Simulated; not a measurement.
# Ni2Na2O4, r2SCAN +U: a self-consistent calculation at fixed positions

Program: an electronic-structure code (development build), plane waves with its own PAW datasets. The cell is a known structure type with other elements put in, at an estimated volume. It was generated, and needn't be a real material.

## Input

Lengths are in Å, energies in eV and positions fractional. Keys for the starting density, mixing and convergence are left out.

```yaml
crystal:
  lattice:
    - [0.0, 5.178276, 0.0]
    - [-1.49484, 0.863049, 5.445322]
    - [1.49484, 0.863049, 5.445322]
  atoms:
    - { symbol: Ni, position: [0.25, 0.25, 0.25] }
    - { symbol: Ni, position: [0.75, 0.75, 0.75] }
    - { symbol: Na, position: [0.0, 0.0, 0.0] }
    - { symbol: Na, position: [0.5, 0.5, 0.5] }
    - { symbol: O, position: [0.3825, 0.8525, 0.8525] }
    - { symbol: O, position: [0.8825, 0.3525, 0.3525] }
    - { symbol: O, position: [0.1175, 0.6475, 0.6475] }
    - { symbol: O, position: [0.6175, 0.1475, 0.1475] }
kpoints:
  mp_grid: { grid: [4, 6, 6], shift: [0.5, 0.5, 0.5] }
magnetization:
  spin_polarized: true
scf:
  occupations: { method: fermi_dirac }
hamiltonian:
  pseudopotentials: { kind: paw }
  xc: r2scan
  hubbard:
    projectors: all-electron-ortho-atomic
    sites: [{ species: Ni, l: d, u_eff: 5.8 }, { species: O, l: p, u_eff: 0.0 }]
    v: [{ species: [Ni, O], l: [d, p], v: 0.39, r_cut: 2.467 }]
basis:
  ecutwfc: 500
```

## Result

- Free energy: -16939.4297 eV per cell, -2117.4287 eV per atom (its zero depends on the PAW datasets)
- Energy extrapolated to zero smearing: -16939.3662 eV per cell
- Valence electrons: 78
- k-points at the start of the run: 42
- Spin: collinear
- Total spin moment of the cell: about 2.0 μB

Electrons near each atom are the smooth valence density's integral over a sphere (radii in Å: Ni 1.38, Na 1.40, O 0.95). The spheres may overlap, only waves up to 11 Å⁻¹ are summed, and the values aren't ionic charges. The spin moments are the program's own, from other spheres that don't overlap.

| Atom | Electrons | Spin moment, μB |
|---|---|---|
| Ni 1 | 17.69 | 1.53 |
| Ni 2 | 17.69 | 1.53 |
| Na 3 | 8.49 | 0.00 |
| Na 4 | 8.49 | 0.00 |
| O 5 | 5.63 | -0.28 |
| O 6 | 5.63 | -0.28 |
| O 7 | 5.63 | -0.28 |
| O 8 | 5.63 | -0.28 |

Long-wave Fourier components of the smooth valence density, as its integral over the cell times exp(-iG·r), in electrons:

| h k l | d, Å | Re | Im |
|---|---|---|---|
| 0 1 1 | 5.445 | -22.6 | 0.00 |
| 0 2 2 | 2.723 | 24.1 | 0.00 |
| 1 0 1 | 2.557 | -10.8 | 0.00 |
| 1 1 0 | 2.557 | -10.8 | 0.00 |
| 2 0 0 | 2.557 | -10.8 | 0.00 |
| 2 1 1 | 2.468 | 21.3 | 0.00 |
| 1 0 -1 | 2.468 | 21.3 | 0.00 |
| 1 -1 0 | 2.468 | 21.3 | 0.00 |
| 1 1 2 | 2.187 | 46.3 | 0.00 |
| 1 2 1 | 2.187 | 46.3 | 0.00 |
| 2 -1 -1 | 2.187 | 46.3 | 0.00 |
| 2 2 2 | 2.029 | -4.89 | 0.00 |
| 1 -2 -1 | 2.029 | -4.89 | 0.00 |
| 1 -1 -2 | 2.029 | -4.89 | 0.00 |

This state isn't known to be the ground state.
